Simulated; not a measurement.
# BaMoP2O8, r2SCAN: a self-consistent calculation at fixed positions

Program: an electronic-structure code (development build), plane waves with its own PAW datasets. The cell is a slab in vacuum. It was generated, and needn't be a real material.

## Input

Lengths are in Å, energies in eV and positions fractional. Keys for the starting density, mixing and convergence are left out.

```yaml
crystal:
  lattice:
    - [7.803633, 0.0, 0.0]
    - [0.345652, 4.905703, 0.0]
    - [0.0, 0.0, 20.44475897]
  atoms:
    - { symbol: Ba, position: [0.004628, 0.041581, 0.41575447] }
    - { symbol: Mo, position: [0.502323, 0.044149, 0.4180375] }
    - { symbol: P, position: [0.737193, 0.925477, 0.55311717] }
    - { symbol: P, position: [0.306782, 0.571432, 0.4960401] }
    - { symbol: O, position: [0.722046, 0.628774, 0.58299276] }
    - { symbol: O, position: [0.340423, 0.555185, 0.57221681] }
    - { symbol: O, position: [0.319159, 0.85051, 0.47123356] }
    - { symbol: O, position: [0.705597, 0.923, 0.48004608] }
    - { symbol: O, position: [0.591991, 0.120193, 0.58424553] }
    - { symbol: O, position: [0.449403, 0.370651, 0.46947173] }
    - { symbol: O, position: [0.914034, 0.99637, 0.56445815] }
    - { symbol: O, position: [0.12615, 0.485476, 0.48354614] }
kpoints:
  mp_grid: { grid: [3, 4, 1], shift: [0.0, 0.5, 0.0] }
magnetization:
  spin_polarized: false
scf:
  occupations: { method: gaussian, width: 0.077 }
  lower_state_search: "off"
hamiltonian:
  pseudopotentials: { kind: paw }
  xc: r2scan
efield:
  axis: 3
  dipole_correction: true
basis:
  ecutwfc: 500
```

## Result

- Free energy: -16991.7597 eV per cell, -1415.9800 eV per atom (its zero depends on the PAW datasets)
- Energy extrapolated to zero smearing: -16991.7267 eV per cell
- Valence electrons: 82
- k-points at the start of the run: 6
- Spin: not polarised

Electrons near each atom are the smooth valence density's integral over a sphere (radii in Å: Ba 1.40, Mo 1.40, P 1.39, O 0.95). The spheres may overlap, only waves up to 11 Å⁻¹ are summed, and the values aren't ionic charges.

| Atom | Electrons |
|---|---|
| Ba 1 | 7.27 |
| Mo 2 | 12.53 |
| P 3 | 9.86 |
| P 4 | 10.00 |
| O 5 | 5.59 |
| O 6 | 5.65 |
| O 7 | 5.98 |
| O 8 | 5.93 |
| O 9 | 5.64 |
| O 10 | 5.92 |
| O 11 | 5.84 |
| O 12 | 5.86 |

Long-wave Fourier components of the smooth valence density, as its integral over the cell times exp(-iG·r), in electrons:

| h k l | d, Å | Re | Im |
|---|---|---|---|
| 0 0 1 | 20.445 | -74.5 | -2.44 |
| 0 0 2 | 10.222 | 54.8 | 3.73 |
| 1 0 0 | 7.784 | -15.8 | 1.44 |
| 1 0 1 | 7.275 | 8.38 | 0.80 |
| 1 0 -1 | 7.275 | 20.0 | -1.55 |
| 0 0 3 | 6.815 | -29.7 | -3.98 |
| 1 0 2 | 6.193 | 0.33 | -4.75 |
| 1 0 -2 | 6.193 | -20.0 | -0.02 |
| 1 0 3 | 5.128 | -7.90 | 9.49 |
| 1 0 -3 | 5.128 | 16.4 | 2.10 |
| 0 0 4 | 5.111 | 6.31 | 4.36 |
| 0 1 0 | 4.906 | 15.7 | 2.74 |
| 0 1 1 | 4.770 | -16.4 | -10.1 |
| 0 1 -1 | 4.770 | -9.94 | 3.97 |

This state isn't known to be the ground state.
